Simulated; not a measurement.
# La2PdO4, LDA +U: a self-consistent calculation at fixed positions

Program: an electronic-structure code (development build), plane waves with its own PAW datasets. The cell is strained, with displaced atoms. It was generated, and needn't be a real material.

## Input

Lengths are in Å, energies in eV and positions fractional. Keys for the starting density, mixing and convergence are left out.

```yaml
crystal:
  lattice:
    - [0.121664, 4.035623, -0.087848]
    - [4.102032, 0.121664, 0.03051]
    - [2.06437, 2.215345, -6.378486]
  atoms:
    - { symbol: La, position: [0.430132, 0.354527, 0.258801] }
    - { symbol: La, position: [0.656723, 0.630299, 0.707606] }
    - { symbol: Pd, position: [0.979855, 0.059159, 0.990865] }
    - { symbol: O, position: [0.480795, 0.040666, 0.03238] }
    - { symbol: O, position: [0.044276, 0.457279, 0.98972] }
    - { symbol: O, position: [0.731292, 0.254871, 0.483654] }
    - { symbol: O, position: [0.283121, 0.747121, 0.472473] }
kpoints:
  mp_grid: { grid: [5, 5, 3], shift: [0.0, 0.5, 0.5] }
magnetization:
  spin_polarized: false
scf:
  occupations: { method: fermi_dirac, width: 0.1 }
  lower_state_search: "off"
hamiltonian:
  pseudopotentials: { kind: paw }
  xc: lda
  hubbard:
    projectors: all-electron-ortho-atomic
    sites: [{ species: Pd, l: d, u_eff: 1.44 }]
total_charge: 1
basis:
  ecutwfc: 420
```

## Result

- Free energy: -21233.2801 eV per cell, -3033.3257 eV per atom (its zero depends on the PAW datasets)
- Energy extrapolated to zero smearing: -21233.1875 eV per cell
- Valence electrons: 63
- k-points at the start of the run: 38
- Spin: not polarised

Electrons near each atom are the smooth valence density's integral over a sphere (radii in Å: La 1.40, Pd 1.40, O 0.95). The spheres may overlap, only waves up to 11 Å⁻¹ are summed, and the values aren't ionic charges.

| Atom | Electrons |
|---|---|
| La 1 | 8.30 |
| La 2 | 8.09 |
| Pd 3 | 18.13 |
| O 4 | 5.64 |
| O 5 | 5.82 |
| O 6 | 5.53 |
| O 7 | 5.50 |

Eigenvalues of the Hubbard occupation matrices (for one spin):

- Pd 3 4d: 0.53 0.91 0.95 0.96 0.97

Long-wave Fourier components of the smooth valence density, as its integral over the cell times exp(-iG·r), in electrons:

| h k l | d, Å | Re | Im |
|---|---|---|---|
| 0 0 1 | 6.345 | 13.1 | -1.79 |
| 0 1 0 | 3.917 | 4.92 | -8.00 |
| 1 0 1 | 3.888 | 8.55 | 3.03 |
| 0 1 1 | 3.879 | 5.86 | -9.14 |
| 1 0 0 | 3.791 | 3.23 | 2.04 |
| 0 0 2 | 3.172 | 21.3 | 0.90 |
| 1 0 2 | 2.983 | 17.8 | 2.75 |
| 0 1 -1 | 2.968 | 17.1 | -6.29 |
| 1 1 1 | 2.962 | 1.66 | -2.60 |
| 0 1 2 | 2.918 | 15.8 | -5.77 |
| 1 0 -1 | 2.855 | 17.8 | -4.49 |
| 1 -1 0 | 2.789 | 0.25 | 3.98 |
| 1 1 2 | 2.705 | 8.90 | 2.15 |
| 1 1 0 | 2.664 | 10.1 | -2.30 |

This state isn't known to be the ground state.
